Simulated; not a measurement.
# C16Sc12Rh4, PBE: a self-consistent calculation at fixed positions

Program: an electronic-structure code (development build), plane waves with its own PAW datasets. The cell is a slab in vacuum. It was generated, and needn't be a real material.

## Input

Lengths are in Å, energies in eV and positions fractional. Keys for the starting density, mixing and convergence are left out.

```yaml
crystal:
  lattice:
    - [5.646189, 0.0, 0.0]
    - [2.74207, 6.158983, 0.0]
    - [0.0, 0.0, 19.7464]
  atoms:
    - { symbol: C, position: [0.306829, 0.251886, 0.024476] }
    - { symbol: C, position: [0.602347, 0.251511, 0.290875] }
    - { symbol: C, position: [0.514894, 0.257252, 0.064632] }
    - { symbol: C, position: [0.804447, 0.259654, 0.337948] }
    - { symbol: C, position: [0.766821, 0.746287, 0.064455] }
    - { symbol: C, position: [0.053555, 0.734159, 0.331018] }
    - { symbol: C, position: [0.55627, 0.750493, 0.022582] }
    - { symbol: C, position: [0.827352, 0.741815, 0.296224] }
    - { symbol: Sc, position: [0.503013, 0.377741, 0.180546] }
    - { symbol: Sc, position: [0.770196, 0.373796, 0.449176] }
    - { symbol: Sc, position: [0.879282, 0.626751, 0.180782] }
    - { symbol: Sc, position: [0.14518, 0.605853, 0.451409] }
    - { symbol: Sc, position: [0.00879, 0.006114, 0.249494] }
    - { symbol: Sc, position: [0.298883, 0.984213, 0.522395] }
    - { symbol: Sc, position: [0.345544, 0.002634, 0.108484] }
    - { symbol: Sc, position: [0.637051, 0.993104, 0.380029] }
    - { symbol: C, position: [0.21426, 0.741923, 0.155585] }
    - { symbol: C, position: [0.491934, 0.734874, 0.432348] }
    - { symbol: C, position: [0.4117, 0.726503, 0.200156] }
    - { symbol: C, position: [0.697943, 0.737495, 0.469291] }
    - { symbol: C, position: [0.162406, 0.259951, 0.199721] }
    - { symbol: C, position: [0.445152, 0.238046, 0.470365] }
    - { symbol: C, position: [0.963843, 0.260218, 0.155476] }
    - { symbol: C, position: [0.231509, 0.238874, 0.430799] }
    - { symbol: Rh, position: [0.520489, 0.000132, 0.242077] }
    - { symbol: Rh, position: [0.812313, 0.983484, 0.513979] }
    - { symbol: Rh, position: [0.846134, 0.999383, 0.115841] }
    - { symbol: Rh, position: [0.135365, 0.980727, 0.386801] }
    - { symbol: Sc, position: [0.236651, 0.62709, 0.043009] }
    - { symbol: Sc, position: [0.501593, 0.622937, 0.314923] }
    - { symbol: Sc, position: [0.851153, 0.379876, 0.040889] }
    - { symbol: Sc, position: [0.138678, 0.3734, 0.318154] }
kpoints:
  mp_grid: { grid: [4, 3, 1], shift: [0.5, 0.5, 0.0] }
magnetization:
  spin_polarized: false
scf:
  occupations: { method: fermi_dirac }
  lower_state_search: "off"
hamiltonian:
  pseudopotentials: { kind: paw }
  xc: pbe
basis:
  ecutwfc: 420
```

## Result

- Free energy: -55263.8568 eV per cell, -1726.9955 eV per atom (its zero depends on the PAW datasets)
- Energy extrapolated to zero smearing: -55263.6210 eV per cell
- Valence electrons: 264
- k-points at the start of the run: 6
- Spin: not polarised

Electrons near each atom are the smooth valence density's integral over a sphere (radii in Å: C 1.06, Sc 1.40, Rh 1.40). The spheres may overlap, only waves up to 11 Å⁻¹ are summed, and the values aren't ionic charges.

| Atom | Electrons |
|---|---|
| C 1 | 3.89 |
| C 2 | 4.06 |
| C 3 | 4.03 |
| C 4 | 4.03 |
| C 5 | 4.01 |
| C 6 | 4.13 |
| C 7 | 3.89 |
| C 8 | 4.15 |
| Sc 9 | 9.90 |
| Sc 10 | 9.78 |
| Sc 11 | 9.82 |
| Sc 12 | 9.74 |
| Sc 13 | 9.91 |
| Sc 14 | 9.60 |
| Sc 15 | 9.93 |
| Sc 16 | 9.95 |
| C 17 | 4.20 |
| C 18 | 4.20 |
| C 19 | 4.16 |
| C 20 | 4.15 |
| C 21 | 4.12 |
| C 22 | 4.02 |
| C 23 | 4.11 |
| C 24 | 4.12 |
| Rh 25 | 16.58 |
| Rh 26 | 16.24 |
| Rh 27 | 16.51 |
| Rh 28 | 16.56 |
| Sc 29 | 9.66 |
| Sc 30 | 9.86 |
| Sc 31 | 9.63 |
| Sc 32 | 9.82 |

Long-wave Fourier components of the smooth valence density, as its integral over the cell times exp(-iG·r), in electrons:

| h k l | d, Å | Re | Im |
|---|---|---|---|
| 0 0 1 | 19.746 | -24.7 | -150 |
| 0 0 2 | 9.873 | 19.2 | -6.12 |
| 0 0 3 | 6.582 | -22.5 | -40.2 |
| 0 1 0 | 6.159 | 41.5 | 3.62 |
| 0 1 1 | 5.880 | -22.1 | -22.8 |
| 0 1 -1 | 5.880 | -23.3 | 17.1 |
| 0 1 2 | 5.226 | 1.00 | -4.79 |
| 0 1 -2 | 5.226 | 2.10 | 9.25 |
| 1 0 0 | 5.158 | 2.73 | 6.64 |
| 1 1 0 | 5.107 | 3.27 | 7.47 |
| 1 0 1 | 4.991 | -3.23 | 2.28 |
| 1 0 -1 | 4.991 | -6.89 | -0.81 |
| 1 1 1 | 4.944 | -0.49 | 0.52 |
| 1 1 -1 | 4.944 | -5.71 | -0.33 |

This state isn't known to be the ground state.
